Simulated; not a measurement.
# Cs2NaVCl6, r2SCAN: a self-consistent calculation at fixed positions

Program: an electronic-structure code (development build), plane waves with its own PAW datasets. The cell matches entry 4514492 of the Crystallography Open Database, at 1.005 times its volume per atom.

## Input

Lengths are in Å, energies in eV and positions fractional. Keys for the starting density, mixing and convergence are left out.

```yaml
crystal:
  lattice:
    - [0.0, 5.18395, 5.18395]
    - [5.18395, 0.0, 5.18395]
    - [5.18395, 5.18395, 0.0]
  atoms:
    - { symbol: Cs, position: [0.25, 0.25, 0.25] }
    - { symbol: Cs, position: [0.75, 0.75, 0.75] }
    - { symbol: Na, position: [0.5, 0.5, 0.5] }
    - { symbol: V, position: [0.0, 0.0, 0.0] }
    - { symbol: Cl, position: [0.23135, 0.76865, 0.76865] }
    - { symbol: Cl, position: [0.76865, 0.23135, 0.76865] }
    - { symbol: Cl, position: [0.76865, 0.23135, 0.23135] }
    - { symbol: Cl, position: [0.23135, 0.76865, 0.23135] }
    - { symbol: Cl, position: [0.76865, 0.76865, 0.23135] }
    - { symbol: Cl, position: [0.23135, 0.23135, 0.76865] }
kpoints:
  mp_grid: { grid: [3, 3, 3], shift: [0.0, 0.0, 0.0] }
magnetization:
  spin_polarized: false
scf:
  occupations: { method: fermi_dirac }
  lower_state_search: "off"
hamiltonian:
  pseudopotentials: { kind: paw }
  xc: r2scan
basis:
  ecutwfc: 500
```

## Result

- Free energy: -22297.8987 eV per cell, -2229.7899 eV per atom (its zero depends on the PAW datasets)
- Energy extrapolated to zero smearing: -22297.7170 eV per cell
- Valence electrons: 82
- k-points at the start of the run: 4
- Spin: not polarised

Electrons near each atom are the smooth valence density's integral over a sphere (radii in Å: Cs 1.40, Na 1.40, V 1.40, Cl 1.28). The spheres may overlap, only waves up to 11 Å⁻¹ are summed, and the values aren't ionic charges.

| Atom | Electrons |
|---|---|
| Cs 1 | 6.68 |
| Cs 2 | 6.68 |
| Na 3 | 8.24 |
| V 4 | 12.03 |
| Cl 5 | 6.26 |
| Cl 6 | 6.26 |
| Cl 7 | 6.26 |
| Cl 8 | 6.26 |
| Cl 9 | 6.26 |
| Cl 10 | 6.26 |

Long-wave Fourier components of the smooth valence density, as its integral over the cell times exp(-iG·r), in electrons:

| h k l | d, Å | Re | Im |
|---|---|---|---|
| 0 0 1 | 5.986 | 7.38 | 0.00 |
| 0 1 0 | 5.986 | 7.38 | 0.00 |
| 1 0 0 | 5.986 | 7.38 | 0.00 |
| 1 1 1 | 5.986 | 7.38 | 0.00 |
| 0 1 1 | 5.184 | 18.2 | 0.00 |
| 1 0 1 | 5.184 | 18.2 | 0.00 |
| 1 1 0 | 5.184 | 18.2 | 0.00 |
| 0 1 -1 | 3.666 | 16.2 | 0.00 |
| 1 0 -1 | 3.666 | 16.2 | 0.00 |
| 1 1 2 | 3.666 | 16.2 | 0.00 |
| 1 2 1 | 3.666 | 16.2 | 0.00 |
| 1 -1 0 | 3.666 | 16.2 | 0.00 |
| 2 1 1 | 3.666 | 16.2 | 0.00 |
| 0 1 2 | 3.126 | 0.85 | 0.00 |

This state isn't known to be the ground state.
